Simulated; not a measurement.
# FeAs, PBE +U: a self-consistent calculation at fixed positions

Program: an electronic-structure code (development build), plane waves with its own PAW datasets. The cell is a known structure type with other elements put in, at an estimated volume. It was generated, and needn't be a real material.

## Input

Lengths are in Å, energies in eV and positions fractional. Keys for the starting density, mixing and convergence are left out.

```yaml
crystal:
  lattice:
    - [0.0, 2.79395017, 2.79395017]
    - [2.79395017, 0.0, 2.79395017]
    - [2.79395017, 2.79395017, 0.0]
  atoms:
    - { symbol: Fe, position: [0.0, 0.0, 0.0], spin: 5.0 }
    - { symbol: As, position: [0.25, 0.25, 0.25] }
kpoints:
  mp_grid: { grid: [6, 6, 6], shift: [0.0, 0.0, 0.0] }
magnetization:
  spin_polarized: true
scf:
  occupations: { method: gaussian, width: 0.0129 }
hamiltonian:
  pseudopotentials: { kind: paw }
  xc: pbe
  hubbard:
    projectors: all-electron-ortho-atomic
    sites: [{ species: Fe, l: d, u_eff: 6.78 }]
basis:
  ecutwfc: 420
```

## Result

- Free energy: -9333.1093 eV per cell, -4666.5547 eV per atom (its zero depends on the PAW datasets)
- Energy extrapolated to zero smearing: -9333.1092 eV per cell
- Valence electrons: 31
- k-points at the start of the run: 112 (the crystal's symmetry wasn't imposed)
- Spin: collinear
- Total spin moment of the cell: about 3.0 μB

Electrons near each atom are the smooth valence density's integral over a sphere (radii in Å: Fe 1.40, As 1.40). The spheres may overlap, only waves up to 11 Å⁻¹ are summed, and the values aren't ionic charges. The spin moments are the program's own, from other spheres that don't overlap.

| Atom | Electrons | Spin moment, μB |
|---|---|---|
| Fe 1 | 15.34 | 3.34 |
| As 2 | 14.24 | -0.33 |

Eigenvalues of the Hubbard occupation matrices (spin up; spin down):

- Fe 1 3d: 0.98 0.98 0.98 0.99 0.99; 0.04 0.09 0.13 0.13 0.98

Long-wave Fourier components of the smooth valence density, as the integral over the cell of the density times exp(-iG·r), in electrons:

| h k l | d, Å | Re | Im |
|---|---|---|---|
| 0 0 1 | 3.226 | 11.7 | -10.6 |
| 0 1 0 | 3.226 | 11.7 | -10.6 |
| 1 0 0 | 3.226 | 11.7 | -10.6 |
| 1 1 1 | 3.226 | 11.7 | 10.6 |
| 0 1 1 | 2.794 | 1.37 | 0.00 |
| 1 0 1 | 2.794 | 1.23 | 0.00 |
| 1 1 0 | 2.794 | 1.23 | 0.00 |
| 1 2 1 | 1.976 | 15.4 | 0.00 |
| 2 1 1 | 1.976 | 15.2 | 0.00 |
| 0 1 -1 | 1.976 | 15.2 | 0.00 |
| 1 0 -1 | 1.976 | 15.4 | 0.00 |
| 1 1 2 | 1.976 | 15.4 | 0.00 |
| 1 -1 0 | 1.976 | 15.4 | 0.00 |
| 1 2 2 | 1.685 | 7.09 | -5.85 |

This state isn't known to be the ground state.
